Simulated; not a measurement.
# NbN, LC-ωPBE: a self-consistent calculation at fixed positions

Program: an electronic-structure code (development build), plane waves with its own PAW datasets. The cell is a known structure type with other elements put in, then strained and with its atoms displaced. It was generated, and needn't be a real material.

## Input

Lengths are in Å, energies in eV and positions fractional. Keys for the starting density, mixing and convergence are left out.

```yaml
crystal:
  lattice:
    - [0.145395, 2.17869, 2.230666]
    - [2.320779, 0.160008, 2.216052]
    - [2.323967, 2.167264, 0.156821]
  atoms:
    - { symbol: Nb, position: [0.004544, 0.984791, 0.023463] }
    - { symbol: "N", position: [0.481649, 0.526381, 0.509433] }
kpoints:
  mp_grid: { grid: [4, 5, 5], shift: [0, 0, 0] }
magnetization:
  spin_polarized: false
scf:
  occupations: { method: methfessel_paxton, width: 0.1409 }
hamiltonian:
  pseudopotentials: { kind: paw }
  xc: lc_wpbe
basis:
  ecutwfc: 420
```

## Result

The hybrid ran on the mesh above. Its free energy and density were then corrected to a 7×7×7 mesh, by adding the change that a PBE run showed between the two meshes.

- Free energy: -4936.2726 eV per cell, -2468.1363 eV per atom (its zero depends on the PAW datasets)
- Valence electrons: 18
- k-points at the start of the run: 51
- Spin: not polarised

Electrons near each atom are the smooth valence density's integral over a sphere (radii in Å: Nb 1.40, N 1.02). The spheres may overlap, only waves up to 11 Å⁻¹ are summed, and the values aren't ionic charges.

| Atom | Electrons |
|---|---|
| Nb 1 | 11.94 |
| N 2 | 5.23 |

Long-wave Fourier components of the smooth valence density, as its integral over the cell times exp(-iG·r), in electrons:

| h k l | d, Å | Re | Im |
|---|---|---|---|
| 1 1 1 | 2.672 | 2.79 | -0.12 |
| 1 0 0 | 2.451 | 2.36 | -0.49 |
| 0 0 1 | 2.424 | 2.25 | -0.60 |
| 0 1 0 | 2.416 | 2.31 | 0.96 |
| 0 1 1 | 2.242 | 7.01 | -0.79 |
| 1 1 0 | 2.137 | 6.45 | 0.16 |
| 1 0 1 | 2.085 | 6.10 | -0.56 |
| 1 2 1 | 1.596 | 3.42 | -0.34 |
| 1 1 2 | 1.579 | 3.27 | -0.67 |
| 2 1 1 | 1.554 | 3.13 | -0.20 |
| 1 0 -1 | 1.502 | 2.84 | 0.40 |
| 1 -1 0 | 1.480 | 2.64 | 0.10 |
| 0 1 -1 | 1.437 | 2.38 | 0.24 |
| 1 2 2 | 1.399 | 0.60 | 0.07 |

This state isn't known to be the ground state.
